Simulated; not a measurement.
# Pt3Tb, PBE: a self-consistent calculation at fixed positions

Program: an electronic-structure code (development build), plane waves with its own PAW datasets. The cell is strained, with displaced atoms. It was generated, and needn't be a real material.

## Input

Lengths are in Å, energies in eV and positions fractional. Keys for the starting density, mixing and convergence are left out.

```yaml
crystal:
  lattice:
    - [4.137235, -0.02546, 0.038536]
    - [-0.02546, 4.069697, 0.10652]
    - [0.038536, 0.10652, 4.14639]
  atoms:
    - { symbol: Pt, position: [0.995158, 0.496439, 0.515966] }
    - { symbol: Pt, position: [0.513725, 0.006146, 0.483643] }
    - { symbol: Pt, position: [0.458146, 0.502181, 0.981793] }
    - { symbol: Tb, position: [0.991115, 0.986456, 0.977401] }
kpoints:
  mp_grid: { grid: [4, 5, 4], shift: [0.0, 0.5, 0.5] }
magnetization:
  spin_polarized: false
scf:
  occupations: { method: fermi_dirac }
  lower_state_search: "off"
hamiltonian:
  pseudopotentials: { kind: paw }
  xc: pbe
basis:
  ecutwfc: 420
```

## Result

- Free energy: -47510.7392 eV per cell, -11877.6848 eV per atom (its zero depends on the PAW datasets)
- Energy extrapolated to zero smearing: -47510.2937 eV per cell
- Valence electrons: 73
- k-points at the start of the run: 40
- Spin: not polarised

Electrons near each atom are the smooth valence density's integral over a sphere (radii in Å: Pt 1.40, Tb 1.40). The spheres may overlap, only waves up to 11 Å⁻¹ are summed, and the values aren't ionic charges.

| Atom | Electrons |
|---|---|
| Pt 1 | 17.00 |
| Pt 2 | 16.97 |
| Pt 3 | 17.00 |
| Tb 4 | 17.14 |

Long-wave Fourier components of the smooth valence density, as the integral over the cell of the density times exp(-iG·r), in electrons:

| h k l | d, Å | Re | Im |
|---|---|---|---|
| 0 0 1 | 4.142 | 0.52 | 3.56 |
| 1 0 0 | 4.136 | 1.09 | -1.16 |
| 0 1 0 | 4.065 | 0.56 | 0.57 |
| 0 1 1 | 2.980 | 0.52 | -0.01 |
| 1 0 1 | 2.955 | 1.33 | -0.76 |
| 1 -1 0 | 2.919 | 0.39 | 2.99 |
| 1 0 -1 | 2.899 | 0.77 | -5.92 |
| 1 1 0 | 2.881 | 0.46 | 4.92 |
| 0 1 -1 | 2.829 | 0.90 | 3.38 |
| 1 1 1 | 2.422 | 34.2 | 5.10 |
| 1 -1 -1 | 2.413 | 34.6 | -0.60 |
| 1 -1 1 | 2.359 | 33.2 | 3.88 |
| 1 1 -1 | 2.311 | 32.7 | 0.49 |
| 0 0 2 | 2.071 | 27.5 | 3.80 |

This state isn't known to be the ground state. Spin polarisation was switched off, and a magnetic state may lie much lower.
